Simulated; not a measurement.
# Mo2Cd2, r2SCAN: a self-consistent calculation at fixed positions

Program: an electronic-structure code (development build), plane waves with its own PAW datasets. The cell is a known structure type with other elements put in, at an estimated volume. It was generated, and needn't be a real material.

## Input

Lengths are in Å, energies in eV and positions fractional. Keys for the starting density, mixing and convergence are left out.

```yaml
crystal:
  lattice:
    - [2.93976, 0.0, 0.0]
    - [0.0, 2.93976, 0.0]
    - [0.0, 0.0, 9.06426]
  atoms:
    - { symbol: Mo, position: [0.0, 0.5, 0.608] }
    - { symbol: Mo, position: [0.5, 0.0, 0.392] }
    - { symbol: Cd, position: [0.0, 0.5, 0.13] }
    - { symbol: Cd, position: [0.5, 0.0, 0.87] }
kpoints:
  mp_grid: { grid: [6, 6, 2], shift: [0.0, 0.0, 0.0] }
magnetization:
  spin_polarized: false
scf:
  occupations: { method: fermi_dirac, width: 0.1172 }
  lower_state_search: "off"
hamiltonian:
  pseudopotentials: { kind: paw }
  xc: r2scan
basis:
  ecutwfc: 500
```

## Result

- Free energy: -26469.5221 eV per cell, -6617.3805 eV per atom (its zero depends on the PAW datasets)
- Energy extrapolated to zero smearing: -26469.4142 eV per cell
- Valence electrons: 68
- k-points at the start of the run: 20
- Spin: not polarised

Electrons near each atom are the smooth valence density's integral over a sphere (radii in Å: Mo 1.40, Cd 1.40). The spheres may overlap, only waves up to 11 Å⁻¹ are summed, and the values aren't ionic charges.

| Atom | Electrons |
|---|---|
| Mo 1 | 12.48 |
| Mo 2 | 12.48 |
| Cd 3 | 18.81 |
| Cd 4 | 18.81 |

Long-wave Fourier components of the smooth valence density, as its integral over the cell times exp(-iG·r), in electrons:

| h k l | d, Å | Re | Im |
|---|---|---|---|
| 0 0 1 | 9.064 | 5.73 | 0.00 |
| 0 0 2 | 4.532 | 2.48 | 0.00 |
| 0 0 3 | 3.021 | -14.0 | 0.00 |
| 0 1 1 | 2.796 | 0.00 | 9.85 |
| 0 1 -1 | 2.796 | 0.00 | -9.85 |
| 1 0 1 | 2.796 | 0.00 | -9.85 |
| 1 0 -1 | 2.796 | 0.00 | 9.85 |
| 0 1 2 | 2.466 | 0.00 | 34.7 |
| 0 1 -2 | 2.466 | 0.00 | -34.7 |
| 1 0 2 | 2.466 | 0.00 | -34.7 |
| 1 0 -2 | 2.466 | 0.00 | 34.7 |
| 0 0 4 | 2.266 | -30.8 | 0.00 |
| 0 1 3 | 2.107 | 0.00 | 3.96 |
| 0 1 -3 | 2.107 | 0.00 | -3.96 |

This state isn't known to be the ground state.
